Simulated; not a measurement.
# Ag2O2S2La2, a composed functional: a self-consistent calculation at fixed positions

Program: an electronic-structure code (development build), plane waves with its own PAW datasets. The cell is strained, with displaced atoms. It was generated, and needn't be a real material.

## Input

Lengths are in Å, energies in eV and positions fractional. Keys for the starting density, mixing and convergence are left out.

```yaml
crystal:
  lattice:
    - [4.229889, -0.022101, 0.119112]
    - [-0.022101, 4.166758, 0.085337]
    - [0.265839, 0.190459, 8.768742]
  atoms:
    - { symbol: Ag, position: [0.779124, 0.266417, 0.486525] }
    - { symbol: Ag, position: [0.172324, 0.776323, 0.507558] }
    - { symbol: O, position: [0.688734, 0.264918, 0.960973] }
    - { symbol: O, position: [0.260884, 0.754805, 0.032838] }
    - { symbol: S, position: [0.206714, 0.272785, 0.703555] }
    - { symbol: S, position: [0.742337, 0.705386, 0.307337] }
    - { symbol: La, position: [0.230149, 0.273232, 0.133888] }
    - { symbol: La, position: [0.727586, 0.793318, 0.876071] }
kpoints:
  mp_grid: { grid: [4, 4, 2], shift: [0.0, 0.0, 0.5] }
magnetization:
  spin_polarized: false
scf:
  occupations: { method: fermi_dirac }
  lower_state_search: "off"
hamiltonian:
  pseudopotentials: { kind: paw }
  xc: { exchange: { slater: 0.31, pbe: 0.69 }, correlation: pbesol }
basis:
  ecutwfc: 420
```

## Result

- Free energy: -30371.4655 eV per cell, -3796.4332 eV per atom (its zero depends on the PAW datasets)
- Energy extrapolated to zero smearing: -30371.4654 eV per cell
- Valence electrons: 84
- k-points at the start of the run: 16
- Spin: not polarised

Electrons near each atom are the smooth valence density's integral over a sphere (radii in Å: Ag 1.40, O 0.95, S 1.32, La 1.40). The spheres may overlap, only waves up to 11 Å⁻¹ are summed, and the values aren't ionic charges.

| Atom | Electrons |
|---|---|
| Ag 1 | 18.13 |
| Ag 2 | 18.05 |
| O 3 | 5.73 |
| O 4 | 5.72 |
| S 5 | 5.22 |
| S 6 | 5.32 |
| La 7 | 8.31 |
| La 8 | 8.38 |

Long-wave Fourier components of the smooth valence density, as its integral over the cell times exp(-iG·r), in electrons:

| h k l | d, Å | Re | Im |
|---|---|---|---|
| 0 0 1 | 8.752 | -14.9 | -0.71 |
| 0 0 2 | 4.376 | 33.1 | 2.03 |
| 1 0 0 | 4.224 | 8.39 | 1.28 |
| 0 1 0 | 4.164 | -0.31 | -0.38 |
| 1 0 1 | 3.895 | -13.9 | -2.12 |
| 0 1 1 | 3.824 | -0.93 | 2.37 |
| 1 0 -1 | 3.720 | -10.3 | -1.54 |
| 0 1 -1 | 3.699 | 0.49 | -2.04 |
| 1 0 2 | 3.132 | -13.3 | -1.14 |
| 0 1 2 | 3.083 | -2.53 | 1.81 |
| 1 -1 0 | 2.984 | -18.7 | -5.46 |
| 0 1 -2 | 2.954 | 4.92 | 0.20 |
| 1 0 -2 | 2.954 | 23.5 | 3.63 |
| 1 1 0 | 2.947 | 19.9 | 0.72 |

This state isn't known to be the ground state.
